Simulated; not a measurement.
# CoPb2O2H4, r2SCAN +U: a self-consistent calculation at fixed positions

Program: an electronic-structure code (development build), plane waves with its own PAW datasets. The cell is a known structure type with other elements put in, at an estimated volume. It was generated, and needn't be a real material.

## Input

Lengths are in Å, energies in eV and positions fractional. Keys for the starting density, mixing and convergence are left out.

```yaml
crystal:
  lattice:
    - [3.741344, 4.396384, 0.0]
    - [3.741344, -4.396384, 0.0]
    - [0.483919, 0.0, -3.636458]
  atoms:
    - { symbol: Co, position: [0.0, 0.0, 0.0] }
    - { symbol: Pb, position: [0.2373, 0.2373, 0.4418] }
    - { symbol: Pb, position: [0.7627, 0.7627, 0.5582] }
    - { symbol: O, position: [0.2378, 0.7622, 0.0] }
    - { symbol: O, position: [0.7622, 0.2378, 0.0] }
    - { symbol: H, position: [0.376155, 0.759709, 0.818848] }
    - { symbol: H, position: [0.240291, 0.623845, 0.181152] }
    - { symbol: H, position: [0.623845, 0.240291, 0.181152] }
    - { symbol: H, position: [0.759709, 0.376155, 0.818848] }
kpoints:
  mp_grid: { grid: [3, 3, 5], shift: [0.0, 0.0, 0.5] }
magnetization:
  spin_polarized: true
  magnetic_field: 215.18
scf:
  occupations: { method: gaussian, width: 0.1394 }
hamiltonian:
  pseudopotentials: { kind: paw }
  xc: r2scan
  hubbard:
    projectors: all-electron-ortho-atomic
    sites: [{ species: Co, l: d, u_eff: 6.62 }]
basis:
  ecutwfc: 500
```

## Result

- Free energy: -30168.7907 eV per cell, -3352.0879 eV per atom (its zero depends on the PAW datasets)
- Energy extrapolated to zero smearing: -30168.7774 eV per cell
- Valence electrons: 61
- k-points at the start of the run: 16
- Spin: collinear
- Total spin moment of the cell: about 1.8 μB

Electrons near each atom are the smooth valence density's integral over a sphere (radii in Å: Co 1.39, Pb 1.40, O 0.95, H 0.66). The spheres may overlap, only waves up to 11 Å⁻¹ are summed, and the values aren't ionic charges. The spin moments are the program's own, from other spheres that don't overlap.

| Atom | Electrons | Spin moment, μB |
|---|---|---|
| Co 1 | 16.81 | 1.80 |
| Pb 2 | 12.13 | -0.01 |
| Pb 3 | 12.13 | -0.01 |
| O 4 | 5.98 | -0.01 |
| O 5 | 5.98 | -0.01 |
| H 6 | 0.99 | 0.00 |
| H 7 | 0.99 | 0.00 |
| H 8 | 0.99 | 0.00 |
| H 9 | 0.99 | 0.00 |

Eigenvalues of the Hubbard occupation matrices (spin up; spin down):

- Co 1 3d: 0.93 0.97 0.97 0.98 0.99; 0.03 0.07 0.88 0.96 0.97

Long-wave Fourier components of the smooth valence density, as its integral over the cell times exp(-iG·r), in electrons:

| h k l | d, Å | Re | Im |
|---|---|---|---|
| 0 1 0 | 5.670 | 17.1 | 0.00 |
| 1 0 0 | 5.670 | 17.1 | 0.00 |
| 1 -1 0 | 4.396 | 22.5 | 0.00 |
| 1 1 0 | 3.709 | 7.65 | 0.00 |
| 0 0 1 | 3.636 | 8.13 | 0.00 |
| 0 1 1 | 3.212 | 6.26 | 0.00 |
| 1 0 1 | 3.212 | 6.26 | 0.00 |
| 0 1 -1 | 2.930 | 17.2 | 0.00 |
| 1 0 -1 | 2.930 | 17.2 | 0.00 |
| 0 2 0 | 2.835 | -11.1 | 0.00 |
| 2 0 0 | 2.835 | -11.1 | 0.00 |
| 1 -1 1 | 2.802 | -9.98 | 0.00 |
| 1 -1 -1 | 2.802 | -9.98 | 0.00 |
| 1 1 1 | 2.787 | 34.2 | 0.00 |

This state isn't known to be the ground state.
